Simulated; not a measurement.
# Na2Mn2Cl6, PBEsol: a self-consistent calculation at fixed positions

Program: an electronic-structure code (development build), plane waves with its own PAW datasets. The cell matches entry 2107213 of the Crystallography Open Database, at 0.964 times its volume per atom.

## Input

Lengths are in Å, energies in eV and positions fractional. Keys for the starting density, mixing and convergence are left out.

```yaml
crystal:
  lattice:
    - [3.25521431, 1.87940102, 6.13309835]
    - [-3.25521431, 1.87940102, 6.13309835]
    - [0.0, -3.75880203, 6.13309835]
  atoms:
    - { symbol: Na, position: [0.1449, 0.1449, 0.1449] }
    - { symbol: Na, position: [0.8551, 0.8551, 0.8551] }
    - { symbol: Mn, position: [0.3407, 0.3407, 0.3407] }
    - { symbol: Mn, position: [0.6593, 0.6593, 0.6593] }
    - { symbol: Cl, position: [0.449, 0.7169, 0.0672] }
    - { symbol: Cl, position: [0.0672, 0.449, 0.7169] }
    - { symbol: Cl, position: [0.7169, 0.0672, 0.449] }
    - { symbol: Cl, position: [0.551, 0.2831, 0.9328] }
    - { symbol: Cl, position: [0.9328, 0.551, 0.2831] }
    - { symbol: Cl, position: [0.2831, 0.9328, 0.551] }
kpoints:
  mp_grid: { grid: [4, 4, 4], shift: [0.0, 0.0, 0.0] }
magnetization:
  spin_polarized: false
scf:
  occupations: { method: fermi_dirac }
  lower_state_search: "off"
hamiltonian:
  pseudopotentials: { kind: paw }
  xc: pbesol
basis:
  ecutwfc: 420
```

## Result

- Free energy: -17061.9331 eV per cell, -1706.1933 eV per atom (its zero depends on the PAW datasets)
- Energy extrapolated to zero smearing: -17061.6847 eV per cell
- Valence electrons: 90
- k-points at the start of the run: 14
- Spin: not polarised

Electrons near each atom are the smooth valence density's integral over a sphere (radii in Å: Na 1.40, Mn 1.40, Cl 1.28). The spheres may overlap, only waves up to 11 Å⁻¹ are summed, and the values aren't ionic charges.

| Atom | Electrons |
|---|---|
| Na 1 | 8.29 |
| Na 2 | 8.29 |
| Mn 3 | 14.10 |
| Mn 4 | 14.10 |
| Cl 5 | 6.19 |
| Cl 6 | 6.19 |
| Cl 7 | 6.19 |
| Cl 8 | 6.19 |
| Cl 9 | 6.19 |
| Cl 10 | 6.19 |

Long-wave Fourier components of the smooth valence density, as its integral over the cell times exp(-iG·r), in electrons:

| h k l | d, Å | Re | Im |
|---|---|---|---|
| 1 1 1 | 6.133 | 15.7 | 0.00 |
| 0 0 1 | 5.391 | -7.19 | 0.00 |
| 0 1 0 | 5.391 | -7.19 | 0.00 |
| 1 0 0 | 5.391 | -7.19 | 0.00 |
| 1 1 0 | 4.807 | -17.3 | 0.00 |
| 0 1 1 | 4.807 | -17.3 | 0.00 |
| 1 0 1 | 4.807 | -17.3 | 0.00 |
| 1 1 2 | 3.564 | -25.1 | 0.00 |
| 1 2 1 | 3.564 | -25.1 | 0.00 |
| 2 1 1 | 3.564 | -25.1 | 0.00 |
| 0 1 -1 | 3.255 | 24.2 | 0.00 |
| 1 0 -1 | 3.255 | 24.2 | 0.00 |
| 1 -1 0 | 3.255 | 24.2 | 0.00 |
| 1 2 2 | 3.082 | -6.85 | 0.00 |

This state isn't known to be the ground state.
